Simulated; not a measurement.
# Ag2Cd4Ga2S8, r2SCAN: a self-consistent calculation at fixed positions

Program: an electronic-structure code (development build), plane waves with its own PAW datasets. The cell is strained, with displaced atoms. It was generated, and needn't be a real material.

## Input

Lengths are in Å, energies in eV and positions fractional. Keys for the starting density, mixing and convergence are left out.

```yaml
crystal:
  lattice:
    - [8.22636, 0.013626, -0.031552]
    - [0.011617, 7.055588, 0.022908]
    - [-0.02559, 0.021793, 6.675658]
  atoms:
    - { symbol: Ag, position: [0.987924, 0.33455, 0.521995] }
    - { symbol: Ag, position: [0.47734, 0.654088, 0.01397] }
    - { symbol: Cd, position: [0.268299, 0.802138, 0.472373] }
    - { symbol: Cd, position: [0.249082, 0.200576, 0.008182] }
    - { symbol: Cd, position: [0.754788, 0.858184, 0.513086] }
    - { symbol: Cd, position: [0.776487, 0.172495, 0.033293] }
    - { symbol: Ga, position: [0.530153, 0.326737, 0.499244] }
    - { symbol: Ga, position: [0.99326, 0.684425, 0.017732] }
    - { symbol: S, position: [0.256909, 0.164346, 0.400419] }
    - { symbol: S, position: [0.233642, 0.816501, 0.916965] }
    - { symbol: S, position: [0.725548, 0.128023, 0.405388] }
    - { symbol: S, position: [0.747766, 0.848946, 0.913229] }
    - { symbol: S, position: [0.982907, 0.664453, 0.349186] }
    - { symbol: S, position: [0.504611, 0.285416, 0.843475] }
    - { symbol: S, position: [0.498412, 0.650974, 0.345798] }
    - { symbol: S, position: [0.994115, 0.358225, 0.920359] }
kpoints:
  mp_grid: { grid: [3, 3, 3], shift: [0.0, 0.0, 0.5] }
magnetization:
  spin_polarized: false
scf:
  occupations: { method: fermi_dirac }
  lower_state_search: "off"
hamiltonian:
  pseudopotentials: { kind: paw }
  xc: r2scan
basis:
  ecutwfc: 500
```

## Result

- Free energy: -63115.5519 eV per cell, -3944.7220 eV per atom (its zero depends on the PAW datasets)
- Energy extrapolated to zero smearing: -63115.5518 eV per cell
- Valence electrons: 192
- k-points at the start of the run: 14
- Spin: not polarised

Electrons near each atom are the smooth valence density's integral over a sphere (radii in Å: Ag 1.40, Cd 1.40, Ga 1.40, S 1.32). The spheres may overlap, only waves up to 11 Å⁻¹ are summed, and the values aren't ionic charges.

| Atom | Electrons |
|---|---|
| Ag 1 | 17.95 |
| Ag 2 | 18.21 |
| Cd 3 | 18.69 |
| Cd 4 | 18.71 |
| Cd 5 | 19.01 |
| Cd 6 | 18.83 |
| Ga 7 | 11.98 |
| Ga 8 | 12.18 |
| S 9 | 5.27 |
| S 10 | 5.36 |
| S 11 | 5.80 |
| S 12 | 5.34 |
| S 13 | 5.41 |
| S 14 | 5.36 |
| S 15 | 5.52 |
| S 16 | 5.46 |

Long-wave Fourier components of the smooth valence density, as the integral over the cell of the density times exp(-iG·r), in electrons:

| h k l | d, Å | Re | Im |
|---|---|---|---|
| 1 0 0 | 8.226 | 1.35 | 2.23 |
| 0 1 0 | 7.055 | 3.87 | -2.01 |
| 0 0 1 | 6.675 | 1.86 | -9.13 |
| 1 1 0 | 5.364 | 6.03 | -0.69 |
| 1 -1 0 | 5.347 | -4.92 | 18.3 |
| 1 0 -1 | 5.203 | -1.38 | -7.50 |
| 1 0 1 | 5.164 | -5.64 | -4.69 |
| 0 1 1 | 4.865 | 1.21 | -10.7 |
| 0 1 -1 | 4.833 | -9.47 | -9.23 |
| 1 -1 -1 | 4.194 | 11.5 | -2.07 |
| 1 1 -1 | 4.182 | 4.27 | 5.49 |
| 1 1 1 | 4.181 | 2.34 | -7.51 |
| 1 -1 1 | 4.153 | 11.7 | 3.66 |
| 2 0 0 | 4.113 | -12.6 | 12.3 |

This state isn't known to be the ground state.
